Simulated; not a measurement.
# Ru4Lu4Si4, a composed functional: a self-consistent calculation at fixed positions

Program: an electronic-structure code (development build), plane waves with its own PAW datasets. The cell is a known structure type with other elements put in, at an estimated volume. It was generated, and needn't be a real material.

## Input

Lengths are in Å, energies in eV and positions fractional. Keys for the starting density, mixing and convergence are left out.

```yaml
crystal:
  lattice:
    - [6.801194, 0.0, 0.0]
    - [0.0, 4.21428, 0.0]
    - [0.0, 0.0, 7.486294]
  atoms:
    - { symbol: Ru, position: [0.165, 0.25, 0.564] }
    - { symbol: Ru, position: [0.335, 0.75, 0.064] }
    - { symbol: Ru, position: [0.665, 0.25, 0.936] }
    - { symbol: Ru, position: [0.835, 0.75, 0.436] }
    - { symbol: Lu, position: [0.506, 0.25, 0.308] }
    - { symbol: Lu, position: [0.994, 0.75, 0.808] }
    - { symbol: Lu, position: [0.006, 0.25, 0.192] }
    - { symbol: Lu, position: [0.494, 0.75, 0.692] }
    - { symbol: Si, position: [0.789, 0.25, 0.601] }
    - { symbol: Si, position: [0.711, 0.75, 0.101] }
    - { symbol: Si, position: [0.289, 0.25, 0.899] }
    - { symbol: Si, position: [0.211, 0.75, 0.399] }
kpoints:
  mp_grid: { grid: [3, 4, 3], shift: [0.5, 0.5, 0.0] }
magnetization:
  spin_polarized: false
scf:
  occupations: { method: fermi_dirac }
  lower_state_search: "off"
hamiltonian:
  pseudopotentials: { kind: paw }
  xc: { exchange: r2scan, correlation: pbesol }
basis:
  ecutwfc: 500
```

## Result

- Free energy: -85190.0950 eV per cell, -7099.1746 eV per atom (its zero depends on the PAW datasets)
- Energy extrapolated to zero smearing: -85189.9331 eV per cell
- Valence electrons: 180
- k-points at the start of the run: 8
- Spin: not polarised

Electrons near each atom are the smooth valence density's integral over a sphere (radii in Å: Ru 1.40, Lu 1.40, Si 1.40). The spheres may overlap, only waves up to 11 Å⁻¹ are summed, and the values aren't ionic charges.

| Atom | Electrons |
|---|---|
| Ru 1 | 15.28 |
| Ru 2 | 15.28 |
| Ru 3 | 15.28 |
| Ru 4 | 15.28 |
| Lu 5 | 22.91 |
| Lu 6 | 22.91 |
| Lu 7 | 22.91 |
| Lu 8 | 22.91 |
| Si 9 | 3.65 |
| Si 10 | 3.65 |
| Si 11 | 3.65 |
| Si 12 | 3.65 |

Long-wave Fourier components of the smooth valence density, as its integral over the cell times exp(-iG·r), in electrons:

| h k l | d, Å | Re | Im |
|---|---|---|---|
| 1 0 1 | 5.034 | 3.55 | 0.00 |
| 1 0 -1 | 5.034 | 3.55 | 0.00 |
| 0 0 2 | 3.743 | -23.3 | 0.00 |
| 0 1 1 | 3.672 | -49.3 | 0.00 |
| 0 1 -1 | 3.672 | 49.3 | 0.00 |
| 2 0 0 | 3.401 | 47.0 | 0.00 |
| 1 0 2 | 3.279 | -22.7 | 0.00 |
| 1 0 -2 | 3.279 | 22.7 | 0.00 |
| 1 1 1 | 3.231 | 27.8 | 0.00 |
| 1 1 -1 | 3.231 | 27.8 | 0.00 |
| 1 -1 1 | 3.231 | -27.8 | 0.00 |
| 1 -1 -1 | 3.231 | -27.8 | 0.00 |
| 2 0 1 | 3.096 | 7.31 | 0.00 |
| 2 0 -1 | 3.096 | -7.31 | 0.00 |

This state isn't known to be the ground state.
